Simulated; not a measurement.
# Br2Mn, PBE with spin-orbit coupling: a self-consistent calculation at fixed positions

Program: an electronic-structure code (development build), plane waves with its own PAW datasets. The cell is a crystal's, with a point defect. It was generated, and needn't be a real material.

## Input

Lengths are in Å, energies in eV and positions fractional. Keys for the starting density, mixing and convergence are left out.

```yaml
crystal:
  lattice:
    - [3.95815, 0.021947, -0.02274]
    - [-1.960069, 3.327536, -0.171645]
    - [-0.036849, -0.34244, 6.306999]
  atoms:
    - { symbol: Br, position: [0.019762, 0.020553, 0.00434] }
    - { symbol: Br, position: [0.323723, 0.669425, 0.232779] }
    - { symbol: Mn, position: [0.659152, 0.317822, 0.742012] }
kpoints:
  mp_grid: { grid: [5, 5, 3], shift: [0.5, 0.0, 0.0] }
magnetization:
  noncollinear: true
  spin_orbit: true
scf:
  occupations: { method: gaussian, width: 0.1041 }
hamiltonian:
  pseudopotentials: { kind: paw_fr }
  xc: pbe
basis:
  ecutwfc: 420
```

## Result

- Free energy: -9460.8519 eV per cell, -3153.6173 eV per atom (its zero depends on the PAW datasets)
- Energy extrapolated to zero smearing: -9460.8281 eV per cell
- Valence electrons: 29
- k-points at the start of the run: 38
- Spin: spinor wavefunctions, with every site's spin moment under 0.01 μB

Electrons near each atom are the smooth valence density's integral over a sphere (radii in Å: Br 1.40, Mn 1.40). The spheres may overlap, only waves up to 11 Å⁻¹ are summed, and the values aren't ionic charges.

| Atom | Electrons |
|---|---|
| Br 1 | 6.07 |
| Br 2 | 6.11 |
| Mn 3 | 13.76 |

Long-wave Fourier components of the smooth valence density, as its integral over the cell times exp(-iG·r), in electrons:

| h k l | d, Å | Re | Im |
|---|---|---|---|
| 0 0 1 | 6.279 | 5.62 | 7.63 |
| 1 0 0 | 3.416 | -4.15 | 5.80 |
| 1 -1 0 | 3.385 | -4.57 | -6.40 |
| 0 1 0 | 3.324 | -2.90 | -7.35 |
| 0 0 2 | 3.139 | -10.7 | -1.53 |
| 1 0 -1 | 3.086 | 14.5 | 3.38 |
| 0 1 -1 | 3.079 | -9.24 | 3.26 |
| 1 -1 1 | 3.039 | 14.0 | -3.41 |
| 1 -1 -1 | 2.924 | -8.08 | 4.63 |
| 1 0 1 | 2.922 | -8.26 | -5.25 |
| 0 1 1 | 2.814 | 13.7 | -2.59 |
| 0 1 -2 | 2.417 | 6.60 | 6.11 |
| 1 0 -2 | 2.390 | 6.68 | -6.84 |
| 1 -1 2 | 2.357 | 6.73 | 6.72 |

A later search on this cell and these settings reached a state 950 meV per atom lower, so the state above isn't the ground state.
